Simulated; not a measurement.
# CoAl17N18, PBE: a self-consistent calculation at fixed positions

Program: an electronic-structure code (development build), plane waves with its own PAW datasets. The cell is a crystal's, with a point defect. It was generated, and needn't be a real material.

## Input

Lengths are in Å, energies in eV and positions fractional. Keys for the starting density, mixing and convergence are left out.

```yaml
crystal:
  lattice:
    - [9.31775004, 0.0, 0.0]
    - [-4.65887502, 8.06940824, 0.0]
    - [0.0, 0.0, 5.01605544]
  atoms:
    - { symbol: Co, position: [0.111111111, 0.888888889, 0.0], spin: 4.0 }
    - { symbol: Al, position: [0.111111111, 0.222222222, 0.0] }
    - { symbol: Al, position: [0.111111111, 0.555555556, 0.0] }
    - { symbol: Al, position: [0.444444444, 0.888888889, 0.0] }
    - { symbol: Al, position: [0.444444444, 0.222222222, 0.0] }
    - { symbol: Al, position: [0.444444444, 0.555555556, 0.0] }
    - { symbol: Al, position: [0.777777778, 0.888888889, 0.0] }
    - { symbol: Al, position: [0.777777778, 0.222222222, 0.0] }
    - { symbol: Al, position: [0.777777778, 0.555555556, 0.0] }
    - { symbol: Al, position: [0.222222222, 0.777777778, 0.5] }
    - { symbol: Al, position: [0.222222222, 0.111111111, 0.5] }
    - { symbol: Al, position: [0.222222222, 0.444444444, 0.5] }
    - { symbol: Al, position: [0.555555556, 0.777777778, 0.5] }
    - { symbol: Al, position: [0.555555556, 0.111111111, 0.5] }
    - { symbol: Al, position: [0.555555556, 0.444444444, 0.5] }
    - { symbol: Al, position: [0.888888889, 0.777777778, 0.5] }
    - { symbol: Al, position: [0.888888889, 0.111111111, 0.5] }
    - { symbol: Al, position: [0.888888889, 0.444444444, 0.5] }
    - { symbol: "N", position: [0.111111111, 0.888888889, 0.379] }
    - { symbol: "N", position: [0.111111111, 0.222222222, 0.379] }
    - { symbol: "N", position: [0.111111111, 0.555555556, 0.379] }
    - { symbol: "N", position: [0.444444444, 0.888888889, 0.379] }
    - { symbol: "N", position: [0.444444444, 0.222222222, 0.379] }
    - { symbol: "N", position: [0.444444444, 0.555555556, 0.379] }
    - { symbol: "N", position: [0.777777778, 0.888888889, 0.379] }
    - { symbol: "N", position: [0.777777778, 0.222222222, 0.379] }
    - { symbol: "N", position: [0.777777778, 0.555555556, 0.379] }
    - { symbol: "N", position: [0.222222222, 0.777777778, 0.879] }
    - { symbol: "N", position: [0.222222222, 0.111111111, 0.879] }
    - { symbol: "N", position: [0.222222222, 0.444444444, 0.879] }
    - { symbol: "N", position: [0.555555556, 0.777777778, 0.879] }
    - { symbol: "N", position: [0.555555556, 0.111111111, 0.879] }
    - { symbol: "N", position: [0.555555556, 0.444444444, 0.879] }
    - { symbol: "N", position: [0.888888889, 0.777777778, 0.879] }
    - { symbol: "N", position: [0.888888889, 0.111111111, 0.879] }
    - { symbol: "N", position: [0.888888889, 0.444444444, 0.879] }
kpoints:
  mp_grid: { grid: [3, 3, 4], shift: [0.0, 0.0, 0.0] }
magnetization:
  spin_polarized: true
scf:
  occupations: { method: fermi_dirac, width: 0.0339 }
hamiltonian:
  pseudopotentials: { kind: paw }
  xc: pbe
basis:
  ecutwfc: 420
```

## Result

- Free energy: -21220.1270 eV per cell, -589.4480 eV per atom (its zero depends on the PAW datasets)
- Energy extrapolated to zero smearing: -21220.1094 eV per cell
- Valence electrons: 158
- k-points at the start of the run: 10
- Spin: collinear
- Total spin moment of the cell: about 4.0 μB

Electrons near each atom are the smooth valence density's integral over a sphere (radii in Å: Co 1.39, Al 1.40, N 1.02). The spheres may overlap, only waves up to 11 Å⁻¹ are summed, and the values aren't ionic charges. The spin moments are the program's own, from other spheres that don't overlap.

| Atom | Electrons | Spin moment, μB |
|---|---|---|
| Co 1 | 17.43 | 2.48 |
| Al 2 | 3.43 | 0.00 |
| Al 3 | 3.43 | 0.00 |
| Al 4 | 3.43 | 0.00 |
| Al 5 | 3.43 | 0.00 |
| Al 6 | 3.42 | 0.00 |
| Al 7 | 3.43 | 0.00 |
| Al 8 | 3.42 | 0.00 |
| Al 9 | 3.43 | 0.00 |
| Al 10 | 3.43 | 0.01 |
| Al 11 | 3.43 | 0.01 |
| Al 12 | 3.44 | 0.00 |
| Al 13 | 3.44 | 0.00 |
| Al 14 | 3.43 | 0.00 |
| Al 15 | 3.44 | 0.00 |
| Al 16 | 3.43 | 0.01 |
| Al 17 | 3.43 | 0.00 |
| Al 18 | 3.43 | 0.00 |
| N 19 | 5.13 | 0.17 |
| N 20 | 5.17 | 0.01 |
| N 21 | 5.17 | 0.01 |
| N 22 | 5.17 | 0.01 |
| N 23 | 5.17 | 0.01 |
| N 24 | 5.18 | 0.00 |
| N 25 | 5.17 | 0.01 |
| N 26 | 5.18 | 0.00 |
| N 27 | 5.17 | 0.01 |
| N 28 | 5.14 | 0.17 |
| N 29 | 5.14 | 0.17 |
| N 30 | 5.17 | 0.01 |
| N 31 | 5.17 | 0.01 |
| N 32 | 5.17 | 0.00 |
| N 33 | 5.17 | 0.01 |
| N 34 | 5.14 | 0.17 |
| N 35 | 5.17 | 0.00 |
| N 36 | 5.17 | 0.00 |

Long-wave Fourier components of the smooth valence density, as its integral over the cell times exp(-iG·r), in electrons:

| h k l | d, Å | Re | Im |
|---|---|---|---|
| 0 1 0 | 8.069 | 10.5 | 8.82 |
| 1 0 0 | 8.069 | 10.5 | -8.82 |
| 1 -1 0 | 8.069 | 2.38 | -13.5 |
| 0 0 1 | 5.016 | 13.3 | -0.03 |
| 1 1 0 | 4.659 | 13.2 | 0.00 |
| 1 -2 0 | 4.659 | -6.58 | -11.4 |
| 2 -1 0 | 4.659 | -6.58 | -11.4 |
| 0 1 1 | 4.260 | 9.97 | 8.34 |
| 0 1 -1 | 4.260 | 9.94 | 8.35 |
| 1 0 1 | 4.260 | 9.94 | -8.35 |
| 1 0 -1 | 4.260 | 9.97 | -8.34 |
| 1 -1 1 | 4.260 | 2.24 | -12.8 |
| 1 -1 -1 | 4.260 | 2.26 | -12.8 |
| 0 2 0 | 4.035 | 2.27 | 12.7 |

This state isn't known to be the ground state.
